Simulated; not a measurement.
# YbP2Ni2, a composed functional +U: a self-consistent calculation at fixed positions

Program: an electronic-structure code (development build), plane waves with its own PAW datasets. The cell is a slab in vacuum. It was generated, and needn't be a real material.

## Input

Lengths are in Å, energies in eV and positions fractional. Keys for the starting density, mixing and convergence are left out.

```yaml
crystal:
  lattice:
    - [3.908393, 0.0, 0.0]
    - [0.064869, 3.867679, 0.0]
    - [0.0, 0.0, 16.766994]
  atoms:
    - { symbol: Yb, position: [0.475833, 0.439179, 0.244507], spin: 1.0 }
    - { symbol: P, position: [0.45121, 0.436101, 0.043169] }
    - { symbol: P, position: [0.964971, 0.908461, 0.17039] }
    - { symbol: Ni, position: [0.963739, 0.397469, 0.116847], spin: 2.0 }
    - { symbol: Ni, position: [0.464998, 0.877651, 0.10652], spin: 2.0 }
kpoints:
  mp_grid: { grid: [5, 5, 1], shift: [0.5, 0.5, 0.0] }
magnetization:
  spin_polarized: true
scf:
  occupations: { method: fermi_dirac }
hamiltonian:
  pseudopotentials: { kind: paw }
  xc:
    exchange: { pbe: { weight: 1.0, kappa: 0.79, mu: 0.2256 } }
    correlation: pbesol
  hubbard:
    projectors: all-electron-ortho-atomic
    sites:
      - { species: Ni, l: d, u_eff: 5.74 }
      - { species: Yb, l: f, u_eff: 2.86 }
basis:
  ecutwfc: 420
```

## Result

- Free energy: -27024.6598 eV per cell, -5404.9320 eV per atom (its zero depends on the PAW datasets)
- Energy extrapolated to zero smearing: -27024.5772 eV per cell
- Valence electrons: 70
- k-points at the start of the run: 13
- Spin: collinear, with every site's spin moment under 0.01 μB

Electrons near each atom are the smooth valence density's integral over a sphere (radii in Å: Yb 1.40, P 1.39, Ni 1.38). The spheres may overlap, only waves up to 11 Å⁻¹ are summed, and the values aren't ionic charges.

| Atom | Electrons |
|---|---|
| Yb 1 | 22.11 |
| P 2 | 4.71 |
| P 3 | 5.13 |
| Ni 4 | 18.35 |
| Ni 5 | 18.36 |

Long-wave Fourier components of the smooth valence density, as its integral over the cell times exp(-iG·r), in electrons:

| h k l | d, Å | Re | Im |
|---|---|---|---|
| 0 0 1 | 16.767 | 35.1 | -52.1 |
| 0 0 2 | 8.383 | -15.3 | -41.6 |
| 0 0 3 | 5.589 | -20.2 | -9.70 |
| 0 0 4 | 4.192 | -9.66 | -7.08 |
| 1 0 0 | 3.908 | -18.3 | -2.91 |
| 0 1 0 | 3.868 | -18.7 | -5.01 |
| 1 0 1 | 3.806 | -4.69 | 15.3 |
| 1 0 -1 | 3.806 | -0.19 | -16.6 |
| 0 1 1 | 3.769 | -7.71 | 18.1 |
| 0 1 -1 | 3.769 | 3.13 | -16.2 |
| 1 0 2 | 3.542 | 12.7 | 1.63 |
| 1 0 -2 | 3.542 | 12.6 | 1.20 |
| 0 1 2 | 3.512 | 16.2 | 8.72 |
| 0 1 -2 | 3.512 | 13.6 | 4.52 |

This state isn't known to be the ground state.
